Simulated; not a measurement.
# O8MoCu2, a composed functional: a self-consistent calculation at fixed positions

Program: an electronic-structure code (development build), plane waves with its own PAW datasets. The cell is a crystal's, with a point defect. It was generated, and needn't be a real material.

## Input

Lengths are in Å, energies in eV and positions fractional. Keys for the starting density, mixing and convergence are left out.

```yaml
crystal:
  lattice:
    - [4.685695, -0.023809, -0.025031]
    - [-0.239153, 4.904258, 0.051677]
    - [-0.939952, 0.130069, 5.675786]
  atoms:
    - { symbol: O, position: [0.789472, 0.579863, 0.373713] }
    - { symbol: O, position: [0.203356, 0.429652, 0.620481] }
    - { symbol: Mo, position: [0.95628, 0.750217, 0.673441] }
    - { symbol: O, position: [0.220179, 0.957822, 0.405327] }
    - { symbol: O, position: [0.77722, 0.041337, 0.592603] }
    - { symbol: Cu, position: [0.487364, 0.24217, 0.840834] }
    - { symbol: Cu, position: [0.515476, 0.760808, 0.154861] }
    - { symbol: O, position: [0.250334, 0.428736, 0.14771] }
    - { symbol: O, position: [0.751152, 0.571292, 0.849575] }
    - { symbol: O, position: [0.739359, 0.102483, 0.123621] }
    - { symbol: O, position: [0.258583, 0.902513, 0.879097] }
kpoints:
  mp_grid: { grid: [4, 4, 3], shift: [0.5, 0.5, 0.0] }
magnetization:
  spin_polarized: false
scf:
  occupations: { method: fermi_dirac }
  lower_state_search: "off"
hamiltonian:
  pseudopotentials: { kind: paw }
  xc:
    exchange: { pbe: { weight: 1.0, kappa: 1.03, mu: 0.1213 } }
    correlation: pbesol
basis:
  ecutwfc: 420
```

## Result

- Free energy: -22542.9722 eV per cell, -2049.3611 eV per atom (its zero depends on the PAW datasets)
- Energy extrapolated to zero smearing: -22542.7399 eV per cell
- Valence electrons: 100
- k-points at the start of the run: 24
- Spin: not polarised

Electrons near each atom are the smooth valence density's integral over a sphere (radii in Å: O 0.95, Mo 1.40, Cu 1.40). The spheres may overlap, only waves up to 11 Å⁻¹ are summed, and the values aren't ionic charges.

| Atom | Electrons |
|---|---|
| O 1 | 5.49 |
| O 2 | 5.44 |
| Mo 3 | 14.47 |
| O 4 | 5.21 |
| O 5 | 5.67 |
| Cu 6 | 18.85 |
| Cu 7 | 18.96 |
| O 8 | 5.21 |
| O 9 | 5.77 |
| O 10 | 5.33 |
| O 11 | 5.71 |

Long-wave Fourier components of the smooth valence density, as its integral over the cell times exp(-iG·r), in electrons:

| h k l | d, Å | Re | Im |
|---|---|---|---|
| 0 0 1 | 5.669 | 11.2 | 10.0 |
| 0 1 0 | 4.901 | 1.78 | 10.7 |
| 1 0 0 | 4.613 | -18.9 | 3.21 |
| 1 0 -1 | 3.912 | -25.5 | -8.97 |
| 0 1 1 | 3.768 | 14.9 | -4.26 |
| 0 1 -1 | 3.650 | -15.1 | -3.68 |
| 1 -1 0 | 3.442 | 2.42 | -8.23 |
| 1 0 1 | 3.317 | -23.1 | 5.89 |
| 1 1 0 | 3.282 | -7.91 | 7.92 |
| 1 -1 -1 | 3.155 | -34.3 | 1.63 |
| 1 1 -1 | 2.968 | 28.1 | -2.48 |
| 0 0 2 | 2.834 | -13.9 | -5.99 |
| 1 -1 1 | 2.767 | 26.3 | 4.42 |
| 1 1 1 | 2.728 | -25.3 | -4.98 |

This state isn't known to be the ground state.
